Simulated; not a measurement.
# Ge8Li4Zr4, PBE: a self-consistent calculation at fixed positions

Program: an electronic-structure code (development build), plane waves with its own PAW datasets. The cell is a known structure type with other elements put in, then strained and with its atoms displaced. It was generated, and needn't be a real material.

## Input

Lengths are in Å, energies in eV and positions fractional. Keys for the starting density, mixing and convergence are left out.

```yaml
crystal:
  lattice:
    - [7.895073, -0.198491, -0.024297]
    - [-0.096663, 3.776204, 0.012169]
    - [-0.032425, 0.033348, 10.273067]
  atoms:
    - { symbol: Ge, position: [0.665813, 0.247453, 0.669621] }
    - { symbol: Ge, position: [0.817808, 0.666089, 0.190901] }
    - { symbol: Ge, position: [0.163092, 0.233173, 0.83744] }
    - { symbol: Ge, position: [0.351516, 0.735754, 0.295693] }
    - { symbol: Li, position: [0.942991, 0.184782, 0.620358] }
    - { symbol: Li, position: [0.524488, 0.745879, 0.136317] }
    - { symbol: Li, position: [0.500062, 0.256674, 0.892419] }
    - { symbol: Li, position: [0.998004, 0.796958, 0.39151] }
    - { symbol: Ge, position: [0.203625, 0.229574, 0.432917] }
    - { symbol: Ge, position: [0.259307, 0.723958, 0.950162] }
    - { symbol: Ge, position: [0.725319, 0.194849, 0.055481] }
    - { symbol: Ge, position: [0.810337, 0.703106, 0.56054] }
    - { symbol: Zr, position: [0.111041, 0.243572, 0.139862] }
    - { symbol: Zr, position: [0.347338, 0.743439, 0.611862] }
    - { symbol: Zr, position: [0.595234, 0.254623, 0.366667] }
    - { symbol: Zr, position: [0.851297, 0.761518, 0.86089] }
kpoints:
  mp_grid: { grid: [3, 5, 2], shift: [0.5, 0.0, 0.5] }
magnetization:
  spin_polarized: false
scf:
  occupations: { method: fermi_dirac }
  lower_state_search: "off"
hamiltonian:
  pseudopotentials: { kind: paw }
  xc: pbe
basis:
  ecutwfc: 420
```

## Result

- Free energy: -51916.8525 eV per cell, -3244.8033 eV per atom (its zero depends on the PAW datasets)
- Energy extrapolated to zero smearing: -51916.7402 eV per cell
- Valence electrons: 172
- k-points at the start of the run: 15
- Spin: not polarised

Electrons near each atom are the smooth valence density's integral over a sphere (radii in Å: Ge 1.40, Li 1.40, Zr 1.40). The spheres may overlap, only waves up to 11 Å⁻¹ are summed, and the values aren't ionic charges.

| Atom | Electrons |
|---|---|
| Ge 1 | 13.12 |
| Ge 2 | 13.12 |
| Ge 3 | 13.12 |
| Ge 4 | 13.10 |
| Li 5 | 3.37 |
| Li 6 | 3.27 |
| Li 7 | 2.84 |
| Li 8 | 3.10 |
| Ge 9 | 13.07 |
| Ge 10 | 13.17 |
| Ge 11 | 13.17 |
| Ge 12 | 13.18 |
| Zr 13 | 9.88 |
| Zr 14 | 9.79 |
| Zr 15 | 9.88 |
| Zr 16 | 9.84 |

Long-wave Fourier components of the smooth valence density, as its integral over the cell times exp(-iG·r), in electrons:

| h k l | d, Å | Re | Im |
|---|---|---|---|
| 0 0 1 | 10.273 | 0.35 | -4.51 |
| 1 0 0 | 7.887 | 3.08 | 1.44 |
| 1 0 -1 | 6.274 | 13.8 | -5.41 |
| 1 0 1 | 6.238 | 8.78 | 3.61 |
| 0 0 2 | 5.136 | 2.97 | -1.06 |
| 1 0 -2 | 4.316 | -32.6 | -2.94 |
| 1 0 2 | 4.292 | 41.2 | -2.53 |
| 2 0 0 | 3.944 | -52.3 | -0.42 |
| 0 1 0 | 3.772 | -3.28 | -1.30 |
| 2 0 -1 | 3.689 | -11.8 | -1.17 |
| 2 0 1 | 3.674 | -0.89 | -11.0 |
| 0 1 1 | 3.549 | 9.28 | 3.58 |
| 0 1 -1 | 3.534 | -5.53 | -4.24 |
| 1 -1 0 | 3.473 | -0.92 | -2.93 |

This state isn't known to be the ground state.
